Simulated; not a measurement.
# Eu4I4B4, r2SCAN: a self-consistent calculation at fixed positions

Program: an electronic-structure code (development build), plane waves with its own PAW datasets. The cell is a known structure type with other elements put in, at an estimated volume. It was generated, and needn't be a real material.

## Input

Lengths are in Å, energies in eV and positions fractional. Keys for the starting density, mixing and convergence are left out.

```yaml
crystal:
  lattice:
    - [7.576851, 0.0, 0.0]
    - [0.0, 4.290016, 0.0]
    - [0.0, 0.0, 8.868]
  atoms:
    - { symbol: Eu, position: [0.72653, 0.75, 0.37198] }
    - { symbol: Eu, position: [0.77347, 0.25, 0.87198] }
    - { symbol: Eu, position: [0.22653, 0.75, 0.12802] }
    - { symbol: Eu, position: [0.27347, 0.25, 0.62802] }
    - { symbol: I, position: [0.02693, 0.25, 0.33271] }
    - { symbol: I, position: [0.47307, 0.75, 0.83271] }
    - { symbol: I, position: [0.52693, 0.25, 0.16729] }
    - { symbol: I, position: [0.97307, 0.75, 0.66729] }
    - { symbol: B, position: [0.6442, 0.25, 0.5642] }
    - { symbol: B, position: [0.8558, 0.75, 0.0642] }
    - { symbol: B, position: [0.1442, 0.25, 0.9358] }
    - { symbol: B, position: [0.3558, 0.75, 0.4358] }
kpoints:
  mp_grid: { grid: [3, 4, 2], shift: [0.5, 0.0, 0.5] }
magnetization:
  spin_polarized: false
scf:
  occupations: { method: fermi_dirac }
  lower_state_search: standard
hamiltonian:
  pseudopotentials: { kind: paw }
  xc: r2scan
basis:
  ecutwfc: 500
```

## Result

- Free energy: -65827.4617 eV per cell, -5485.6218 eV per atom (its zero depends on the PAW datasets)
- Energy extrapolated to zero smearing: -65827.1562 eV per cell
- Valence electrons: 148
- k-points at the start of the run: 12 (the crystal's symmetry wasn't imposed)
- Spin: not polarised

Electrons near each atom are the smooth valence density's integral over a sphere (radii in Å: Eu 1.40, I 1.40, B 1.15). The spheres may overlap, only waves up to 11 Å⁻¹ are summed, and the values aren't ionic charges.

| Atom | Electrons |
|---|---|
| Eu 1 | 14.73 |
| Eu 2 | 14.73 |
| Eu 3 | 14.73 |
| Eu 4 | 14.73 |
| I 5 | 15.18 |
| I 6 | 15.18 |
| I 7 | 15.18 |
| I 8 | 15.18 |
| B 9 | 2.22 |
| B 10 | 2.22 |
| B 11 | 2.22 |
| B 12 | 2.22 |

Long-wave Fourier components of the smooth valence density, as its integral over the cell times exp(-iG·r), in electrons:

| h k l | d, Å | Re | Im |
|---|---|---|---|
| 1 0 1 | 5.761 | -16.9 | 0.00 |
| 1 0 -1 | 5.761 | -16.9 | 0.00 |
| 0 0 2 | 4.434 | -22.5 | 0.00 |
| 0 1 1 | 3.862 | -5.83 | 0.00 |
| 0 1 -1 | 3.862 | 5.77 | 0.00 |
| 1 0 2 | 3.827 | -34.4 | 0.00 |
| 1 0 -2 | 3.827 | 34.4 | 0.00 |
| 2 0 0 | 3.788 | -0.26 | 0.00 |
| 2 0 1 | 3.484 | -19.5 | 0.00 |
| 2 0 -1 | 3.484 | 19.5 | 0.00 |
| 1 1 1 | 3.441 | 28.4 | 0.00 |
| 1 1 -1 | 3.441 | 28.4 | 0.00 |
| 1 -1 1 | 3.441 | -28.4 | 0.00 |
| 1 -1 -1 | 3.441 | -28.4 | 0.00 |

This state isn't known to be the ground state.
